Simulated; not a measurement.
# Ag3Fe3STe5, PBE: a self-consistent calculation at fixed positions

Program: an electronic-structure code (development build), plane waves with its own PAW datasets. The cell is a crystal's, with a point defect. It was generated, and needn't be a real material.

## Input

Lengths are in Å, energies in eV and positions fractional. Keys for the starting density, mixing and convergence are left out.

```yaml
crystal:
  lattice:
    - [4.047235, 6.633098, 0.051203]
    - [-3.798328, 6.489392, 0.059135]
    - [-0.005938, 0.047694, 5.527452]
  atoms:
    - { symbol: Ag, position: [0.995305, 0.006356, 0.987064] }
    - { symbol: Fe, position: [0.495136, 0.496599, 0.501657] }
    - { symbol: Fe, position: [0.987655, 0.505756, 0.499329] }
    - { symbol: Fe, position: [0.502261, 0.009093, 0.514359] }
    - { symbol: S, position: [0.164733, 0.651068, 0.738287] }
    - { symbol: Te, position: [0.160936, 0.180705, 0.751943] }
    - { symbol: Te, position: [0.653696, 0.187018, 0.745732] }
    - { symbol: Te, position: [0.844503, 0.331641, 0.240507] }
    - { symbol: Te, position: [0.341716, 0.838502, 0.247005] }
    - { symbol: Te, position: [0.816329, 0.83898, 0.240594] }
    - { symbol: Ag, position: [0.326626, 0.319236, 0.23621] }
    - { symbol: Ag, position: [0.673977, 0.647656, 0.751736] }
kpoints:
  mp_grid: { grid: [3, 3, 3], shift: [0.0, 0.5, 0.0] }
magnetization:
  spin_polarized: false
scf:
  occupations: { method: fermi_dirac }
  lower_state_search: "off"
hamiltonian:
  pseudopotentials: { kind: paw }
  xc: pbe
basis:
  ecutwfc: 420
```

## Result

- Free energy: -72009.5469 eV per cell, -6000.7956 eV per atom (its zero depends on the PAW datasets)
- Energy extrapolated to zero smearing: -72009.2275 eV per cell
- Valence electrons: 191
- k-points at the start of the run: 14
- Spin: not polarised

Electrons near each atom are the smooth valence density's integral over a sphere (radii in Å: Ag 1.40, Fe 1.40, S 1.32, Te 1.40). The spheres may overlap, only waves up to 11 Å⁻¹ are summed, and the values aren't ionic charges.

| Atom | Electrons |
|---|---|
| Ag 1 | 18.34 |
| Fe 2 | 15.52 |
| Fe 3 | 15.61 |
| Fe 4 | 15.62 |
| S 5 | 5.07 |
| Te 6 | 14.11 |
| Te 7 | 14.14 |
| Te 8 | 14.09 |
| Te 9 | 14.03 |
| Te 10 | 14.07 |
| Ag 11 | 17.93 |
| Ag 12 | 17.96 |

Long-wave Fourier components of the smooth valence density, as its integral over the cell times exp(-iG·r), in electrons:

| h k l | d, Å | Re | Im |
|---|---|---|---|
| 1 0 0 | 6.843 | -5.61 | 9.45 |
| 0 1 0 | 6.622 | 1.09 | -13.1 |
| 1 1 0 | 6.557 | -9.24 | -9.72 |
| 0 0 1 | 5.527 | -23.5 | -5.76 |
| 1 0 1 | 4.314 | 15.9 | -4.02 |
| 1 0 -1 | 4.286 | 41.2 | 3.00 |
| 0 1 1 | 4.266 | 30.6 | -0.87 |
| 1 1 1 | 4.262 | 37.8 | -0.55 |
| 0 1 -1 | 4.221 | 25.6 | -1.14 |
| 1 1 -1 | 4.191 | 16.6 | -1.94 |
| 1 -1 0 | 3.921 | 16.1 | -1.92 |
| 2 1 0 | 3.880 | 0.90 | -2.20 |
| 1 2 0 | 3.759 | 15.4 | 3.74 |
| 2 0 0 | 3.422 | 9.73 | 8.12 |

This state isn't known to be the ground state.
